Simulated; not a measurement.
# Pt3Mg3Nd3, PBE: a self-consistent calculation at fixed positions

Program: an electronic-structure code (development build), plane waves with its own PAW datasets. The cell is strained, with displaced atoms. It was generated, and needn't be a real material.

## Input

Lengths are in Å, energies in eV and positions fractional. Keys for the starting density, mixing and convergence are left out.

```yaml
crystal:
  lattice:
    - [7.395288, -0.000665, 0.100675]
    - [-3.69822, 6.377186, -0.132224]
    - [0.055328, -0.051964, 4.251892]
  atoms:
    - { symbol: Pt, position: [0.342644, 0.672063, 0.489339] }
    - { symbol: Pt, position: [0.674103, 0.343939, 0.492547] }
    - { symbol: Mg, position: [0.241561, 0.006975, 0.499912] }
    - { symbol: Mg, position: [0.752714, 0.7573, 0.501271] }
    - { symbol: Mg, position: [0.007237, 0.23924, 0.491966] }
    - { symbol: Pt, position: [0.989897, 0.999088, 0.00258] }
    - { symbol: Nd, position: [0.584001, 0.000355, 0.984463] }
    - { symbol: Nd, position: [0.413158, 0.419437, 0.993689] }
    - { symbol: Nd, position: [0.003753, 0.58488, 0.980008] }
kpoints:
  mp_grid: { grid: [3, 3, 4], shift: [0.0, 0.0, 0.5] }
magnetization:
  spin_polarized: false
scf:
  occupations: { method: fermi_dirac }
  lower_state_search: "off"
hamiltonian:
  pseudopotentials: { kind: paw }
  xc: pbe
basis:
  ecutwfc: 420
```

## Result

- Free energy: -65336.6139 eV per cell, -7259.6238 eV per atom (its zero depends on the PAW datasets)
- Energy extrapolated to zero smearing: -65335.6993 eV per cell
- Valence electrons: 126
- k-points at the start of the run: 18
- Spin: not polarised

Electrons near each atom are the smooth valence density's integral over a sphere (radii in Å: Pt 1.40, Mg 1.40, Nd 1.40). The spheres may overlap, only waves up to 11 Å⁻¹ are summed, and the values aren't ionic charges.

| Atom | Electrons |
|---|---|
| Pt 1 | 17.00 |
| Pt 2 | 16.97 |
| Mg 3 | 9.07 |
| Mg 4 | 9.13 |
| Mg 5 | 9.12 |
| Pt 6 | 17.02 |
| Nd 7 | 11.55 |
| Nd 8 | 11.55 |
| Nd 9 | 11.54 |

Long-wave Fourier components of the smooth valence density, as its integral over the cell times exp(-iG·r), in electrons:

| h k l | d, Å | Re | Im |
|---|---|---|---|
| 1 0 0 | 6.397 | 1.23 | 1.03 |
| 1 -1 0 | 6.395 | 3.05 | 1.83 |
| 0 1 0 | 6.375 | 1.17 | 0.78 |
| 0 0 1 | 4.250 | -10.8 | 0.26 |
| 2 -1 0 | 3.697 | 21.8 | -1.09 |
| 1 1 0 | 3.685 | 20.8 | -1.22 |
| 1 -2 0 | 3.684 | 22.1 | 2.73 |
| 1 -1 1 | 3.599 | 10.3 | 0.22 |
| 0 1 -1 | 3.578 | 11.7 | -0.23 |
| 1 0 1 | 3.557 | 10.8 | 0.32 |
| 1 0 -1 | 3.523 | 11.6 | -0.06 |
| 0 1 1 | 3.496 | 10.4 | 0.02 |
| 1 -1 -1 | 3.483 | 8.68 | 1.64 |
| 2 0 0 | 3.198 | 6.73 | 1.25 |

This state isn't known to be the ground state.
